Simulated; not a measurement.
# Ag2Ce2, PBE: a self-consistent calculation at fixed positions

Program: an electronic-structure code (development build), plane waves with its own PAW datasets. The cell matches entry 1509183 of the Crystallography Open Database, at 0.988 times its volume per atom.

## Input

Lengths are in Å, energies in eV and positions fractional. Keys for the starting density, mixing and convergence are left out.

```yaml
crystal:
  lattice:
    - [3.76424639, 0.0, 0.0]
    - [0.0, 7.52849277, 0.0]
    - [0.0, 0.0, 3.76424639]
  atoms:
    - { symbol: Ag, position: [0.0, 0.0, 0.0] }
    - { symbol: Ag, position: [0.0, 0.5, 0.0] }
    - { symbol: Ce, position: [0.5, 0.25, 0.5] }
    - { symbol: Ce, position: [0.5, 0.75, 0.5] }
kpoints:
  mp_grid: { grid: [5, 3, 5], shift: [0.0, 0.0, 0.0] }
magnetization:
  spin_polarized: true
scf:
  occupations: { method: fermi_dirac }
hamiltonian:
  pseudopotentials: { kind: paw }
  xc: pbe
basis:
  ecutwfc: 420
```

## Result

- Free energy: -28332.8024 eV per cell, -7083.2006 eV per atom (its zero depends on the PAW datasets)
- Energy extrapolated to zero smearing: -28332.5422 eV per cell
- Valence electrons: 62
- k-points at the start of the run: 12
- Spin: collinear
- Total spin moment of the cell: about 2.3 μB

Electrons near each atom are the smooth valence density's integral over a sphere (radii in Å: Ag 1.40, Ce 1.40). The spheres may overlap, only waves up to 11 Å⁻¹ are summed, and the values aren't ionic charges. The spin moments are the program's own, from other spheres that don't overlap.

| Atom | Electrons | Spin moment, μB |
|---|---|---|
| Ag 1 | 18.09 | 0.02 |
| Ag 2 | 18.09 | 0.02 |
| Ce 3 | 9.30 | 0.98 |
| Ce 4 | 9.30 | 0.98 |

Long-wave Fourier components of the smooth valence density, as its integral over the cell times exp(-iG·r), in electrons:

| h k l | d, Å | Re | Im |
|---|---|---|---|
| 0 0 1 | 3.764 | 16.6 | 0.00 |
| 1 0 0 | 3.764 | 16.6 | 0.00 |
| 0 2 0 | 3.764 | 16.5 | 0.00 |
| 1 0 1 | 2.662 | 30.2 | 0.00 |
| 1 0 -1 | 2.662 | 30.2 | 0.00 |
| 0 2 1 | 2.662 | 30.2 | 0.00 |
| 0 2 -1 | 2.662 | 30.2 | 0.00 |
| 1 2 0 | 2.662 | 30.2 | 0.00 |
| 1 -2 0 | 2.662 | 30.2 | 0.00 |
| 1 2 1 | 2.173 | 13.9 | 0.00 |
| 1 2 -1 | 2.173 | 13.9 | 0.00 |
| 1 -2 1 | 2.173 | 13.9 | 0.00 |
| 1 -2 -1 | 2.173 | 13.9 | 0.00 |
| 0 0 2 | 1.882 | 17.5 | 0.00 |

This state isn't known to be the ground state. An open f shell has many self-consistent states, and a run often ends in a higher one.
